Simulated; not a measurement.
# YBaFe2Al5, a composed functional: a self-consistent calculation at fixed positions

Program: an electronic-structure code (development build), plane waves with its own PAW datasets. The cell is a known structure type with other elements put in, then strained and with its atoms displaced. It was generated, and needn't be a real material.

## Input

Lengths are in Å, energies in eV and positions fractional. Keys for the starting density, mixing and convergence are left out.

```yaml
crystal:
  lattice:
    - [4.23911, -0.106554, -0.035873]
    - [-0.106157, 4.165652, 0.039834]
    - [-0.069051, 0.076962, 8.158737]
  atoms:
    - { symbol: "Y", position: [0.997265, 0.995416, 0.496095] }
    - { symbol: Ba, position: [0.995549, 0.999784, 0.00059] }
    - { symbol: Fe, position: [0.499012, 0.505259, 0.264963] }
    - { symbol: Fe, position: [0.498846, 0.502993, 0.737787] }
    - { symbol: Al, position: [0.498073, 0.486958, 0.995519] }
    - { symbol: Al, position: [0.504401, 0.998207, 0.314682] }
    - { symbol: Al, position: [0.492977, 0.994062, 0.686699] }
    - { symbol: Al, position: [0.996533, 0.505911, 0.314802] }
    - { symbol: Al, position: [0.003689, 0.505213, 0.686638] }
kpoints:
  mp_grid: { grid: [4, 4, 3], shift: [0.5, 0.0, 0.0] }
magnetization:
  spin_polarized: false
scf:
  occupations: { method: fermi_dirac }
  lower_state_search: "off"
hamiltonian:
  pseudopotentials: { kind: paw }
  xc: { exchange: pbe, correlation: pbe }
basis:
  ecutwfc: 420
```

## Result

- Free energy: -21441.6687 eV per cell, -2382.4076 eV per atom (its zero depends on the PAW datasets)
- Energy extrapolated to zero smearing: -21441.5987 eV per cell
- Valence electrons: 68
- k-points at the start of the run: 24
- Spin: not polarised

Electrons near each atom are the smooth valence density's integral over a sphere (radii in Å: Y 1.40, Ba 1.40, Fe 1.40, Al 1.40). The spheres may overlap, only waves up to 11 Å⁻¹ are summed, and the values aren't ionic charges.

| Atom | Electrons |
|---|---|
| Y 1 | 9.59 |
| Ba 2 | 7.59 |
| Fe 3 | 16.56 |
| Fe 4 | 16.62 |
| Al 5 | 2.72 |
| Al 6 | 2.92 |
| Al 7 | 2.89 |
| Al 8 | 2.85 |
| Al 9 | 2.82 |

Long-wave Fourier components of the smooth valence density, as its integral over the cell times exp(-iG·r), in electrons:

| h k l | d, Å | Re | Im |
|---|---|---|---|
| 0 0 1 | 8.157 | -5.31 | -0.16 |
| 1 0 0 | 4.235 | -15.5 | 0.06 |
| 0 1 0 | 4.161 | -15.4 | 0.99 |
| 0 0 2 | 4.078 | -16.1 | 0.89 |
| 1 0 -1 | 3.784 | -0.89 | 0.27 |
| 0 1 1 | 3.735 | -0.53 | -0.63 |
| 1 0 1 | 3.734 | -0.59 | -0.21 |
| 0 1 -1 | 3.679 | -0.84 | -0.13 |
| 1 -1 0 | 3.046 | 30.6 | 0.75 |
| 1 0 -2 | 2.962 | 30.7 | 0.53 |
| 0 1 2 | 2.940 | 30.4 | -0.71 |
| 1 0 2 | 2.914 | 30.2 | 0.14 |
| 1 1 0 | 2.896 | 29.5 | -0.07 |
| 0 1 -2 | 2.886 | 30.0 | -0.32 |

This state isn't known to be the ground state.
